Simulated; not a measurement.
# H6FeMg2Ir, r2SCAN: a self-consistent calculation at fixed positions

Program: an electronic-structure code (development build), plane waves with its own PAW datasets. The cell is a crystal's, with a point defect. It was generated, and needn't be a real material.

## Input

Lengths are in Å, energies in eV and positions fractional. Keys for the starting density, mixing and convergence are left out.

```yaml
crystal:
  lattice:
    - [-0.004484, 3.32011, 3.312264]
    - [3.385823, -0.034748, 3.342529]
    - [3.396849, 3.361401, -0.045774]
  atoms:
    - { symbol: H, position: [0.791373, 0.220493, 0.242312] }
    - { symbol: H, position: [0.249461, 0.778111, 0.22374] }
    - { symbol: H, position: [0.251123, 0.779504, 0.747984] }
    - { symbol: H, position: [0.748452, 0.239859, 0.757852] }
    - { symbol: H, position: [0.245681, 0.244228, 0.772624] }
    - { symbol: H, position: [0.761435, 0.748628, 0.260535] }
    - { symbol: Fe, position: [0.995275, 0.008492, 0.98748] }
    - { symbol: Mg, position: [0.253844, 0.220666, 0.268323] }
    - { symbol: Mg, position: [0.724337, 0.769377, 0.761947] }
    - { symbol: Ir, position: [0.543677, 0.559851, 0.485489] }
kpoints:
  mp_grid: { grid: [5, 5, 5], shift: [0.0, 0.0, 0.0] }
magnetization:
  spin_polarized: false
scf:
  occupations: { method: gaussian, width: 0.0105 }
  lower_state_search: "off"
hamiltonian:
  pseudopotentials: { kind: paw }
  xc: r2scan
total_charge: -2
basis:
  ecutwfc: 500
```

## Result

- Free energy: -20356.7496 eV per cell, -2035.6750 eV per atom (its zero depends on the PAW datasets)
- Energy extrapolated to zero smearing: -20356.7494 eV per cell
- Valence electrons: 61
- k-points at the start of the run: 63
- Spin: not polarised

Electrons near each atom are the smooth valence density's integral over a sphere (radii in Å: H 0.66, Fe 1.40, Mg 1.40, Ir 1.40). The spheres may overlap, only waves up to 11 Å⁻¹ are summed, and the values aren't ionic charges.

| Atom | Electrons |
|---|---|
| H 1 | 0.74 |
| H 2 | 0.74 |
| H 3 | 0.82 |
| H 4 | 0.82 |
| H 5 | 0.74 |
| H 6 | 1.06 |
| Fe 7 | 17.01 |
| Mg 8 | 9.29 |
| Mg 9 | 9.28 |
| Ir 10 | 17.11 |

Long-wave Fourier components of the smooth valence density, as its integral over the cell times exp(-iG·r), in electrons:

| h k l | d, Å | Re | Im |
|---|---|---|---|
| 0 0 1 | 3.926 | 0.73 | -0.09 |
| 0 1 0 | 3.909 | 4.56 | 3.94 |
| 1 0 0 | 3.862 | 0.10 | 3.63 |
| 1 1 1 | 3.855 | 2.21 | 7.25 |
| 0 1 1 | 3.393 | 10.0 | -2.11 |
| 1 0 1 | 3.357 | 10.0 | -0.74 |
| 1 1 0 | 3.350 | 7.89 | -8.96 |
| 0 1 -1 | 2.399 | 28.0 | -3.31 |
| 1 0 -1 | 2.389 | 28.4 | -1.18 |
| 1 1 2 | 2.389 | 28.1 | -3.55 |
| 1 -1 0 | 2.385 | 28.6 | 2.09 |
| 1 2 1 | 2.378 | 25.6 | -5.60 |
| 2 1 1 | 2.345 | 26.0 | -4.00 |
| 0 1 2 | 2.050 | 1.31 | 2.29 |

This state isn't known to be the ground state.
